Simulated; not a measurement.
# Co2As2, PBE: a self-consistent calculation at fixed positions

Program: an electronic-structure code (development build), plane waves with its own PAW datasets. The cell is a known structure type with other elements put in, at an estimated volume. It was generated, and needn't be a real material.

## Input

Lengths are in Å, energies in eV and positions fractional. Keys for the starting density, mixing and convergence are left out.

```yaml
crystal:
  lattice:
    - [5.02769045, 2.51384522, 2.51384522]
    - [2.51384522, 5.02769045, 2.51384522]
    - [2.51384522, 2.51384522, 5.02769045]
  atoms:
    - { symbol: Co, position: [0.0, 0.0, 0.0], spin: 4.0 }
    - { symbol: Co, position: [0.5, 0.5, 0.5], spin: 4.0 }
    - { symbol: As, position: [0.25, 0.25, 0.25] }
    - { symbol: As, position: [0.75, 0.75, 0.75] }
kpoints:
  mp_grid: { grid: [6, 6, 6], shift: [0.0, 0.0, 0.0] }
magnetization:
  spin_polarized: true
scf:
  occupations: { method: fermi_dirac, width: 0.0474 }
hamiltonian:
  pseudopotentials: { kind: paw }
  xc: pbe
basis:
  ecutwfc: 420
```

## Result

- Free energy: -19963.7062 eV per cell, -4990.9266 eV per atom (its zero depends on the PAW datasets)
- Energy extrapolated to zero smearing: -19963.6872 eV per cell
- Valence electrons: 64
- k-points at the start of the run: 32
- Spin: collinear
- Total spin moment of the cell: about 1.2 μB

Electrons near each atom are the smooth valence density's integral over a sphere (radii in Å: Co 1.39, As 1.40). The spheres may overlap, only waves up to 11 Å⁻¹ are summed, and the values aren't ionic charges. The spin moments are the program's own, from other spheres that don't overlap.

| Atom | Electrons | Spin moment, μB |
|---|---|---|
| Co 1 | 16.64 | 0.60 |
| Co 2 | 16.64 | 0.60 |
| As 3 | 14.12 | -0.01 |
| As 4 | 14.12 | -0.01 |

Long-wave Fourier components of the smooth valence density, as the integral over the cell of the density times exp(-iG·r), in electrons:

| h k l | d, Å | Re | Im |
|---|---|---|---|
| 0 1 1 | 2.903 | 5.18 | 0.00 |
| 1 0 1 | 2.903 | 5.18 | 0.00 |
| 1 1 0 | 2.903 | 5.18 | 0.00 |
| 2 2 2 | 2.903 | 5.18 | 0.00 |
| 1 1 2 | 2.514 | 40.2 | 0.00 |
| 2 1 1 | 2.514 | 40.2 | 0.00 |
| 1 2 1 | 2.514 | 40.2 | 0.00 |
| 1 0 -1 | 1.778 | 29.8 | 0.00 |
| 0 1 -1 | 1.778 | 29.8 | 0.00 |
| 1 -1 0 | 1.778 | 29.8 | 0.00 |
| 3 2 3 | 1.778 | 29.8 | 0.00 |
| 2 3 3 | 1.778 | 29.8 | 0.00 |
| 3 3 2 | 1.778 | 29.8 | 0.00 |
| 0 0 2 | 1.516 | 4.08 | 0.00 |

This state isn't known to be the ground state.
